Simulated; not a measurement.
# Pt4Cu4As3PS8, a composed functional: a self-consistent calculation at fixed positions

Program: an electronic-structure code (development build), plane waves with its own PAW datasets. The cell is a crystal's, with a point defect. It was generated, and needn't be a real material.

## Input

Lengths are in Å, energies in eV and positions fractional. Keys for the starting density, mixing and convergence are left out.

```yaml
crystal:
  lattice:
    - [3.758606, 0.003304, 5.876055]
    - [1.820914, -8.088832, 0.032994]
    - [3.832861, 0.069519, -5.923714]
  atoms:
    - { symbol: Pt, position: [0.246051, 0.641098, 0.995604] }
    - { symbol: Pt, position: [0.73322, 0.633898, 0.483737] }
    - { symbol: Pt, position: [0.313823, 0.361873, 0.556492] }
    - { symbol: Pt, position: [0.817583, 0.363865, 0.059438] }
    - { symbol: Cu, position: [0.388116, 0.087543, 0.130904] }
    - { symbol: Cu, position: [0.881758, 0.09094, 0.639782] }
    - { symbol: Cu, position: [0.174647, 0.921551, 0.423665] }
    - { symbol: Cu, position: [0.680989, 0.903307, 0.927641] }
    - { symbol: As, position: [0.078619, 0.542366, 0.212165] }
    - { symbol: As, position: [0.577159, 0.541645, 0.703951] }
    - { symbol: As, position: [0.101284, 0.45089, 0.733607] }
    - { symbol: P, position: [0.585802, 0.468434, 0.2269] }
    - { symbol: S, position: [0.052219, 0.142578, 0.411046] }
    - { symbol: S, position: [0.550562, 0.173999, 0.914373] }
    - { symbol: S, position: [0.414024, 0.828123, 0.26238] }
    - { symbol: S, position: [0.890439, 0.833058, 0.745297] }
    - { symbol: S, position: [0.415618, 0.757195, 0.765359] }
    - { symbol: S, position: [0.910884, 0.768335, 0.253582] }
    - { symbol: S, position: [0.030911, 0.225495, 0.871296] }
    - { symbol: S, position: [0.550896, 0.234701, 0.394014] }
kpoints:
  mp_grid: { grid: [3, 3, 3], shift: [0.0, 0.0, 0.0] }
magnetization:
  spin_polarized: false
scf:
  occupations: { method: gaussian, width: 0.0107 }
  lower_state_search: "off"
hamiltonian:
  pseudopotentials: { kind: paw }
  xc: { exchange: r2scan, correlation: pbesol }
basis:
  ecutwfc: 500
```

## Result

- Free energy: -99393.8739 eV per cell, -4969.6937 eV per atom (its zero depends on the PAW datasets)
- Energy extrapolated to zero smearing: -99393.8739 eV per cell
- Valence electrons: 246
- k-points at the start of the run: 14
- Spin: not polarised

Electrons near each atom are the smooth valence density's integral over a sphere (radii in Å: Pt 1.40, Cu 1.40, As 1.40, P 1.39, S 1.32). The spheres may overlap, only waves up to 11 Å⁻¹ are summed, and the values aren't ionic charges.

| Atom | Electrons |
|---|---|
| Pt 1 | 17.06 |
| Pt 2 | 17.15 |
| Pt 3 | 17.05 |
| Pt 4 | 16.97 |
| Cu 5 | 18.70 |
| Cu 6 | 19.04 |
| Cu 7 | 19.06 |
| Cu 8 | 18.73 |
| As 9 | 14.42 |
| As 10 | 14.44 |
| As 11 | 14.30 |
| P 12 | 4.72 |
| S 13 | 5.70 |
| S 14 | 5.39 |
| S 15 | 5.47 |
| S 16 | 5.43 |
| S 17 | 5.52 |
| S 18 | 5.50 |
| S 19 | 5.61 |
| S 20 | 5.44 |

Long-wave Fourier components of the smooth valence density, as its integral over the cell times exp(-iG·r), in electrons:

| h k l | d, Å | Re | Im |
|---|---|---|---|
| 0 1 0 | 8.106 | -12.8 | 2.33 |
| 0 0 1 | 6.324 | -1.15 | 8.54 |
| 1 0 0 | 6.241 | 6.30 | -4.18 |
| 1 0 -1 | 5.899 | 8.17 | 6.15 |
| 0 1 1 | 5.467 | 5.76 | -6.27 |
| 1 1 0 | 5.450 | -7.40 | 0.86 |
| 1 1 -1 | 4.795 | -9.40 | -0.06 |
| 1 -1 -1 | 4.745 | -5.01 | -12.5 |
| 0 1 -1 | 4.613 | -3.39 | 10.4 |
| 1 -1 0 | 4.559 | -2.07 | 8.84 |
| 0 2 0 | 4.053 | 31.1 | -5.44 |
| 1 2 0 | 3.724 | 9.62 | -1.93 |
| 0 2 1 | 3.717 | -10.6 | 5.14 |
| 1 0 1 | 3.711 | -35.3 | 7.49 |

This state isn't known to be the ground state.
